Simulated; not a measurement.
# Rh2Sb2, a composed functional: a self-consistent calculation at fixed positions

Program: an electronic-structure code (development build), plane waves with its own PAW datasets. The cell is a known structure type with other elements put in, at an estimated volume. It was generated, and needn't be a real material.

## Input

Lengths are in Å, energies in eV and positions fractional. Keys for the starting density, mixing and convergence are left out.

```yaml
crystal:
  lattice:
    - [0.0, 3.5299, 0.0]
    - [3.5299, 0.0, 0.0]
    - [1.76495, 1.76495, -6.040641]
  atoms:
    - { symbol: Rh, position: [0.0, 0.0, 0.0] }
    - { symbol: Rh, position: [0.75, 0.25, 0.5] }
    - { symbol: Sb, position: [0.5, 0.5, 0.0] }
    - { symbol: Sb, position: [0.25, 0.75, 0.5] }
kpoints:
  mp_grid: { grid: [5, 5, 3], shift: [0.5, 0.5, 0.0] }
magnetization:
  spin_polarized: false
scf:
  occupations: { method: fermi_dirac }
  lower_state_search: "off"
hamiltonian:
  pseudopotentials: { kind: paw }
  xc: { exchange: pbe, correlation: lda }
basis:
  ecutwfc: 420
```

## Result

- Free energy: -25989.4415 eV per cell, -6497.3604 eV per atom (its zero depends on the PAW datasets)
- Energy extrapolated to zero smearing: -25989.4142 eV per cell
- Valence electrons: 64
- k-points at the start of the run: 24
- Spin: not polarised

Electrons near each atom are the smooth valence density's integral over a sphere (radii in Å: Rh 1.40, Sb 1.40). The spheres may overlap, only waves up to 11 Å⁻¹ are summed, and the values aren't ionic charges.

| Atom | Electrons |
|---|---|
| Rh 1 | 16.61 |
| Rh 2 | 16.61 |
| Sb 3 | 13.42 |
| Sb 4 | 13.42 |

Long-wave Fourier components of the smooth valence density, as its integral over the cell times exp(-iG·r), in electrons:

| h k l | d, Å | Re | Im |
|---|---|---|---|
| 0 1 0 | 3.388 | 2.16 | -2.16 |
| 0 1 1 | 3.388 | 2.16 | 2.16 |
| 1 0 0 | 3.388 | 2.16 | 2.16 |
| 1 0 1 | 3.388 | 2.16 | -2.16 |
| 0 0 2 | 3.020 | 39.7 | 0.00 |
| 0 1 2 | 2.655 | 1.67 | -1.67 |
| 0 1 -1 | 2.655 | 1.67 | 1.67 |
| 1 0 2 | 2.655 | 1.67 | 1.67 |
| 1 0 -1 | 2.655 | 1.67 | -1.67 |
| 1 1 0 | 2.307 | 30.2 | 0.00 |
| 1 1 2 | 2.307 | 30.2 | 0.00 |
| 1 -1 1 | 2.307 | 30.2 | 0.00 |
| 1 -1 -1 | 2.307 | 30.2 | 0.00 |
| 0 1 3 | 1.994 | 0.76 | 0.76 |

This state isn't known to be the ground state.
